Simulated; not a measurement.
# Eu2O2, r2SCAN: a self-consistent calculation at fixed positions

Program: an electronic-structure code (development build), plane waves with its own PAW datasets. The cell is a known structure type with other elements put in, at an estimated volume. It was generated, and needn't be a real material.

## Input

Lengths are in Å, energies in eV and positions fractional. Keys for the starting density, mixing and convergence are left out.

```yaml
crystal:
  lattice:
    - [5.14709229, 2.57354614, 2.57354614]
    - [2.57354614, 5.14709229, 2.57354614]
    - [2.57354614, 2.57354614, 5.14709229]
  atoms:
    - { symbol: Eu, position: [0.0, 0.0, 0.0], spin: 7.0 }
    - { symbol: Eu, position: [0.5, 0.5, 0.5], spin: 7.0 }
    - { symbol: O, position: [0.25, 0.25, 0.25] }
    - { symbol: O, position: [0.75, 0.75, 0.75] }
kpoints:
  mp_grid: { grid: [6, 6, 6], shift: [0.0, 0.0, 0.0] }
magnetization:
  spin_polarized: true
scf:
  occupations: { method: fermi_dirac, width: 0.0523 }
hamiltonian:
  pseudopotentials: { kind: paw }
  xc: r2scan
basis:
  ecutwfc: 500
```

## Result

- Free energy: -18704.4728 eV per cell, -4676.1182 eV per atom (its zero depends on the PAW datasets)
- Energy extrapolated to zero smearing: -18704.4628 eV per cell
- Valence electrons: 46
- k-points at the start of the run: 32
- Spin: collinear
- Total spin moment of the cell: about 14.0 μB

Electrons near each atom are the smooth valence density's integral over a sphere (radii in Å: Eu 1.40, O 0.95). The spheres may overlap, only waves up to 11 Å⁻¹ are summed, and the values aren't ionic charges. The spin moments are the program's own, from other spheres that don't overlap.

| Atom | Electrons | Spin moment, μB |
|---|---|---|
| Eu 1 | 14.87 | 6.69 |
| Eu 2 | 14.87 | 6.69 |
| O 3 | 5.64 | -0.09 |
| O 4 | 5.64 | -0.09 |

Long-wave Fourier components of the smooth valence density, as its integral over the cell times exp(-iG·r), in electrons:

| h k l | d, Å | Re | Im |
|---|---|---|---|
| 1 1 0 | 2.972 | 10.3 | 0.00 |
| 0 1 1 | 2.972 | 10.3 | 0.00 |
| 1 0 1 | 2.972 | 10.3 | 0.00 |
| 2 2 2 | 2.972 | 10.3 | 0.00 |
| 2 1 1 | 2.574 | 25.1 | 0.00 |
| 1 1 2 | 2.574 | 25.1 | 0.00 |
| 1 2 1 | 2.574 | 25.1 | 0.00 |
| 0 1 -1 | 1.820 | 15.3 | 0.00 |
| 1 0 -1 | 1.820 | 15.3 | 0.00 |
| 1 -1 0 | 1.820 | 15.3 | 0.00 |
| 2 3 3 | 1.820 | 15.3 | 0.00 |
| 3 3 2 | 1.820 | 15.3 | 0.00 |
| 3 2 3 | 1.820 | 15.3 | 0.00 |
| 0 0 2 | 1.552 | 3.44 | 0.00 |

This state isn't known to be the ground state.
